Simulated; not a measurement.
# LiNi2Ga4, a composed functional: a self-consistent calculation at fixed positions

Program: an electronic-structure code (development build), plane waves with its own PAW datasets. The cell is a crystal's, with a point defect. It was generated, and needn't be a real material.

## Input

Lengths are in Å, energies in eV and positions fractional. Keys for the starting density, mixing and convergence are left out.

```yaml
crystal:
  lattice:
    - [-2.920922, -0.071295, 2.819075]
    - [3.042279, -0.012073, 2.940432]
    - [0.059222, 5.856922, -0.083369]
  atoms:
    - { symbol: Li, position: [0.476445, 0.456504, 0.502581] }
    - { symbol: Ni, position: [0.980082, 0.973891, 0.505151] }
    - { symbol: Ni, position: [0.487103, 0.503453, 0.992493] }
    - { symbol: Ga, position: [0.01635, 0.520392, 0.225833] }
    - { symbol: Ga, position: [0.469429, 0.993374, 0.763304] }
    - { symbol: Ga, position: [0.983905, 0.528698, 0.736799] }
    - { symbol: Ga, position: [0.48643, 0.961105, 0.235034] }
kpoints:
  mp_grid: { grid: [5, 4, 3], shift: [0.5, 0.0, 0.0] }
magnetization:
  spin_polarized: false
scf:
  occupations: { method: fermi_dirac }
  lower_state_search: "off"
hamiltonian:
  pseudopotentials: { kind: paw }
  xc:
    exchange: { pbe: { weight: 1.0, kappa: 1.107, mu: 0.2789 } }
    correlation: pbesol
basis:
  ecutwfc: 420
```

## Result

- Free energy: -27231.3107 eV per cell, -3890.1872 eV per atom (its zero depends on the PAW datasets)
- Energy extrapolated to zero smearing: -27231.2653 eV per cell
- Valence electrons: 91
- k-points at the start of the run: 31
- Spin: not polarised

Electrons near each atom are the smooth valence density's integral over a sphere (radii in Å: Li 1.40, Ni 1.38, Ga 1.40). The spheres may overlap, only waves up to 11 Å⁻¹ are summed, and the values aren't ionic charges.

| Atom | Electrons |
|---|---|
| Li 1 | 3.20 |
| Ni 2 | 17.81 |
| Ni 3 | 17.93 |
| Ga 4 | 12.15 |
| Ga 5 | 12.17 |
| Ga 6 | 12.19 |
| Ga 7 | 12.17 |

Long-wave Fourier components of the smooth valence density, as its integral over the cell times exp(-iG·r), in electrons:

| h k l | d, Å | Re | Im |
|---|---|---|---|
| 0 0 1 | 5.854 | 0.29 | 1.48 |
| 0 1 0 | 4.228 | -2.44 | 8.53 |
| 1 0 0 | 4.055 | -2.13 | -2.55 |
| 0 1 -1 | 3.439 | -27.2 | -1.25 |
| 0 1 1 | 3.417 | -24.4 | -1.17 |
| 1 0 -1 | 3.389 | -26.8 | -3.10 |
| 1 0 1 | 3.280 | -28.2 | -3.11 |
| 1 -1 0 | 2.979 | -6.61 | -2.03 |
| 0 0 2 | 2.927 | -6.27 | -4.04 |
| 1 1 0 | 2.877 | -6.66 | 3.19 |
| 1 -1 -1 | 2.678 | -8.62 | 1.00 |
| 1 -1 1 | 2.633 | 0.84 | 3.57 |
| 1 1 -1 | 2.613 | -3.32 | -4.33 |
| 1 1 1 | 2.553 | -2.66 | -3.23 |

This state isn't known to be the ground state.
